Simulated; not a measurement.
# Fe2Ag2S4, a composed functional: a self-consistent calculation at fixed positions

Program: an electronic-structure code (development build), plane waves with its own PAW datasets. The cell is a crystal's, with a point defect. It was generated, and needn't be a real material.

## Input

Lengths are in Å, energies in eV and positions fractional. Keys for the starting density, mixing and convergence are left out.

```yaml
crystal:
  lattice:
    - [0.006955, 5.973266, 0.136096]
    - [5.73279, 0.006955, 0.028632]
    - [2.84382, 2.866277, -4.879628]
  atoms:
    - { symbol: Fe, position: [0.933142, 0.988175, 0.089483] }
    - { symbol: Ag, position: [0.777791, 0.262794, 0.447725] }
    - { symbol: S, position: [0.364226, 0.419928, 0.732404] }
    - { symbol: S, position: [0.645725, 0.115798, 0.284006] }
    - { symbol: S, position: [0.851411, 0.850442, 0.712923] }
    - { symbol: S, position: [0.179286, 0.623033, 0.284041] }
    - { symbol: Fe, position: [0.459473, 0.499432, 0.051528] }
    - { symbol: Ag, position: [0.225718, 0.769318, 0.526503] }
kpoints:
  mp_grid: { grid: [4, 4, 4], shift: [0.5, 0.0, 0.5] }
magnetization:
  spin_polarized: false
scf:
  occupations: { method: fermi_dirac, width: 0.0227 }
  lower_state_search: "off"
hamiltonian:
  pseudopotentials: { kind: paw }
  xc: { exchange: r2scan, correlation: pbesol }
total_charge: 2
basis:
  ecutwfc: 500
```

## Result

- Free energy: -27847.1573 eV per cell, -3480.8947 eV per atom (its zero depends on the PAW datasets)
- Energy extrapolated to zero smearing: -27847.1528 eV per cell
- Valence electrons: 92
- k-points at the start of the run: 32
- Spin: not polarised

Electrons near each atom are the smooth valence density's integral over a sphere (radii in Å: Fe 1.40, Ag 1.40, S 1.32). The spheres may overlap, only waves up to 11 Å⁻¹ are summed, and the values aren't ionic charges.

| Atom | Electrons |
|---|---|
| Fe 1 | 15.19 |
| Ag 2 | 18.30 |
| S 3 | 5.15 |
| S 4 | 5.94 |
| S 5 | 5.30 |
| S 6 | 5.51 |
| Fe 7 | 15.32 |
| Ag 8 | 18.46 |

Long-wave Fourier components of the smooth valence density, as its integral over the cell times exp(-iG·r), in electrons:

| h k l | d, Å | Re | Im |
|---|---|---|---|
| 1 0 0 | 5.224 | 3.37 | 1.82 |
| 1 0 1 | 5.009 | 1.81 | -0.73 |
| 0 1 0 | 4.985 | -0.55 | 2.46 |
| 0 0 1 | 4.958 | -9.53 | -14.0 |
| 0 1 1 | 4.941 | -10.8 | -4.02 |
| 1 1 1 | 4.138 | -3.97 | -5.61 |
| 1 -1 0 | 4.130 | -4.46 | 8.55 |
| 1 1 0 | 3.242 | 48.6 | 16.9 |
| 1 -1 -1 | 3.214 | 40.4 | 4.59 |
| 1 -1 1 | 3.134 | 49.0 | 11.3 |
| 1 1 2 | 3.116 | 42.8 | -19.1 |
| 2 0 1 | 2.984 | 38.3 | 8.10 |
| 1 0 -1 | 2.952 | -12.8 | 3.65 |
| 0 1 -1 | 2.876 | 4.39 | 2.50 |

This state isn't known to be the ground state.
